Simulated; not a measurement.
# O, r2SCAN: a self-consistent calculation at fixed positions

Program: an electronic-structure code (development build), plane waves with its own PAW datasets. The system is an isolated atom, molecule or cluster in a periodic box.

## Input

Lengths are in Å, energies in eV and positions fractional. Keys for the starting density, mixing and convergence are left out.

```yaml
crystal:
  lattice:
    - [11.08927, 0.0, 0.0]
    - [0.0, 9.3323, 0.0]
    - [0.0, 0.0, 10.220457]
  atoms:
    - { symbol: O, position: [0.358119, 0.684675, 0.135618] }
kpoints:
  mp_grid: { grid: [1, 1, 1], shift: [0.0, 0.0, 0.0] }
magnetization:
  spin_polarized: false
scf:
  occupations: { method: fermi_dirac, width: 0.0441 }
  lower_state_search: "off"
hamiltonian:
  pseudopotentials: { kind: paw }
  xc: r2scan
basis:
  ecutwfc: 500
```

## Result

- Free energy: -560.4307 eV per cell, -560.4307 eV per atom (its zero depends on the PAW datasets)
- Energy extrapolated to zero smearing: -560.3465 eV per cell
- Valence electrons: 6
- k-points at the start of the run: 1
- Spin: not polarised

Electrons near each atom are the smooth valence density's integral over a sphere (radii in Å: O 0.95). The spheres may overlap, only waves up to 11 Å⁻¹ are summed, and the values aren't ionic charges.

| Atom | Electrons |
|---|---|
| O 1 | 5.02 |

Long-wave Fourier components of the smooth valence density, as its integral over the cell times exp(-iG·r), in electrons:

| h k l | d, Å | Re | Im |
|---|---|---|---|
| 1 0 0 | 11.089 | -3.66 | -4.54 |
| 0 0 1 | 10.220 | 3.82 | -4.37 |
| 0 1 0 | 9.332 | -2.30 | 5.28 |
| 1 0 1 | 7.515 | -5.63 | -0.22 |
| 1 0 -1 | 7.515 | 0.97 | -5.56 |
| 1 1 0 | 7.140 | 5.40 | -1.49 |
| 1 -1 0 | 7.140 | -2.59 | 4.97 |
| 0 1 1 | 6.892 | 2.38 | 5.04 |
| 0 1 -1 | 6.892 | -5.31 | 1.69 |
| 1 1 1 | 5.853 | 2.36 | -4.89 |
| 1 1 -1 | 5.853 | 4.53 | 2.99 |
| 1 -1 1 | 5.853 | 1.97 | 5.05 |
| 1 -1 -1 | 5.853 | -5.27 | 1.28 |
| 2 0 0 | 5.545 | -1.13 | 5.24 |

This state isn't known to be the ground state.
